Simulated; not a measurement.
# SHgN3O6, r2SCAN with spin-orbit coupling: a self-consistent calculation at fixed positions

Program: an electronic-structure code (development build), plane waves with its own PAW datasets. The cell is a known structure type with other elements put in, at an estimated volume. It was generated, and needn't be a real material.

## Input

Lengths are in Å, energies in eV and positions fractional. Keys for the starting density, mixing and convergence are left out.

```yaml
crystal:
  lattice:
    - [5.087047, 0.0, 0.0]
    - [0.0, 5.087047, 0.0]
    - [0.0, 0.0, 5.087047]
  atoms:
    - { symbol: S, position: [0.0, 0.0, 0.0] }
    - { symbol: Hg, position: [0.5, 0.5, 0.5] }
    - { symbol: "N", position: [0.0, 0.5, 0.5] }
    - { symbol: "N", position: [0.5, 0.0, 0.5] }
    - { symbol: "N", position: [0.5, 0.5, 0.0] }
    - { symbol: O, position: [0.0, 0.24, 0.5] }
    - { symbol: O, position: [0.0, 0.76, 0.5] }
    - { symbol: O, position: [0.5, 0.0, 0.24] }
    - { symbol: O, position: [0.5, 0.0, 0.76] }
    - { symbol: O, position: [0.24, 0.5, 0.0] }
    - { symbol: O, position: [0.76, 0.5, 0.0] }
kpoints:
  mp_grid: { grid: [4, 4, 4], shift: [0.0, 0.0, 0.0] }
magnetization:
  noncollinear: true
  spin_orbit: true
scf:
  occupations: { method: fermi_dirac }
hamiltonian:
  pseudopotentials: { kind: paw_fr }
  xc: r2scan
basis:
  ecutwfc: 500
```

## Result

- Free energy: -19245.3908 eV per cell, -1749.5810 eV per atom (its zero depends on the PAW datasets)
- Energy extrapolated to zero smearing: -19245.2531 eV per cell
- Valence electrons: 77
- k-points at the start of the run: 11
- Spin: spinor wavefunctions, with every site's spin moment under 0.01 μB

Electrons near each atom are the smooth valence density's integral over a sphere (radii in Å: S 1.32, Hg 1.40, N 1.02, O 0.95). The spheres may overlap, only waves up to 11 Å⁻¹ are summed, and the values aren't ionic charges.

| Atom | Electrons |
|---|---|
| S 1 | 4.86 |
| Hg 2 | 18.62 |
| N 3 | 5.47 |
| N 4 | 5.47 |
| N 5 | 5.47 |
| O 6 | 5.66 |
| O 7 | 5.66 |
| O 8 | 5.66 |
| O 9 | 5.66 |
| O 10 | 5.66 |
| O 11 | 5.66 |

Long-wave Fourier components of the smooth valence density, as its integral over the cell times exp(-iG·r), in electrons:

| h k l | d, Å | Re | Im |
|---|---|---|---|
| 0 0 1 | 5.087 | -15.6 | 0.00 |
| 0 1 0 | 5.087 | -15.6 | 0.00 |
| 1 0 0 | 5.087 | -15.6 | 0.00 |
| 0 1 1 | 3.597 | 4.65 | 0.00 |
| 0 1 -1 | 3.597 | 4.65 | 0.00 |
| 1 0 1 | 3.597 | 4.65 | 0.00 |
| 1 0 -1 | 3.597 | 4.65 | 0.00 |
| 1 1 0 | 3.597 | 4.65 | 0.00 |
| 1 -1 0 | 3.597 | 4.65 | 0.00 |
| 1 1 1 | 2.937 | -2.45 | 0.00 |
| 1 1 -1 | 2.937 | -2.45 | 0.00 |
| 1 -1 1 | 2.937 | -2.45 | 0.00 |
| 1 -1 -1 | 2.937 | -2.45 | 0.00 |
| 0 0 2 | 2.543 | 27.7 | 0.00 |

A later search on this cell and these settings reached a state 54 meV per atom lower, so the state above isn't the ground state.
